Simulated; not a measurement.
# Cu2C2O6, HSE06: a self-consistent calculation at fixed positions

Program: an electronic-structure code (development build), plane waves with its own PAW datasets. The cell matches entry 9000104 of the Crystallography Open Database, at 1.027 times its volume per atom.

## Input

Lengths are in Å, energies in eV and positions fractional. Keys for the starting density, mixing and convergence are left out.

```yaml
crystal:
  lattice:
    - [4.83902, 0.0, 0.0]
    - [-2.41951, 4.190716, 0.0]
    - [0.0, -2.793808, 5.206285]
  atoms:
    - { symbol: Cu, position: [0.0, 0.0, 0.0] }
    - { symbol: Cu, position: [0.5, 0.0, 0.5] }
    - { symbol: C, position: [0.25, 0.5, 0.75] }
    - { symbol: C, position: [0.75, 0.5, 0.25] }
    - { symbol: O, position: [0.5181, 0.5, 0.75] }
    - { symbol: O, position: [0.25, 0.7681, 0.75] }
    - { symbol: O, position: [0.9819, 0.2319, 0.75] }
    - { symbol: O, position: [0.4819, 0.5, 0.25] }
    - { symbol: O, position: [0.75, 0.2319, 0.25] }
    - { symbol: O, position: [0.0181, 0.7681, 0.25] }
kpoints:
  mp_grid: { grid: [3, 3, 2], shift: [0, 0, 0] }
magnetization:
  spin_polarized: false
scf:
  occupations: { method: fermi_dirac }
hamiltonian:
  pseudopotentials: { kind: paw }
  xc: hse06
basis:
  ecutwfc: 420
```

## Result

The hybrid ran on the mesh above. Its free energy and density were then corrected to a 5×5×4 mesh, by adding the change that a PBE run showed between the two meshes.

- Free energy: -17146.7825 eV per cell, -1714.6783 eV per atom (its zero depends on the PAW datasets)
- Valence electrons: 82
- k-points at the start of the run: 8
- Spin: not polarised

Electrons near each atom are the smooth valence density's integral over a sphere (radii in Å: Cu 1.40, C 1.06, O 0.95). The spheres may overlap, only waves up to 11 Å⁻¹ are summed, and the values aren't ionic charges.

| Atom | Electrons |
|---|---|
| Cu 1 | 18.18 |
| Cu 2 | 18.18 |
| C 3 | 5.78 |
| C 4 | 5.78 |
| O 5 | 5.90 |
| O 6 | 5.91 |
| O 7 | 5.91 |
| O 8 | 5.90 |
| O 9 | 5.91 |
| O 10 | 5.91 |

Long-wave Fourier components of the smooth valence density, as the integral over the cell of the density times exp(-iG·r), in electrons:

| h k l | d, Å | Re | Im |
|---|---|---|---|
| 1 0 0 | 4.048 | 0.03 | 0.00 |
| 1 -1 0 | 4.048 | -0.03 | 0.00 |
| 0 1 0 | 3.693 | 18.8 | 0.00 |
| 1 0 -1 | 3.693 | 18.8 | 0.00 |
| 1 -1 1 | 3.693 | 18.8 | 0.00 |
| 0 1 -2 | 2.857 | 38.7 | 0.00 |
| 1 0 1 | 2.857 | 38.7 | 0.00 |
| 1 -1 -1 | 2.857 | 38.7 | 0.00 |
| 0 0 2 | 2.603 | -0.32 | 0.00 |
| 1 0 -2 | 2.505 | -0.04 | 0.00 |
| 1 -1 2 | 2.505 | 0.04 | 0.00 |
| 1 1 -1 | 2.420 | 19.9 | 0.00 |
| 1 -2 1 | 2.420 | 19.9 | 0.00 |
| 2 -1 0 | 2.420 | 19.9 | 0.00 |

This state isn't known to be the ground state.
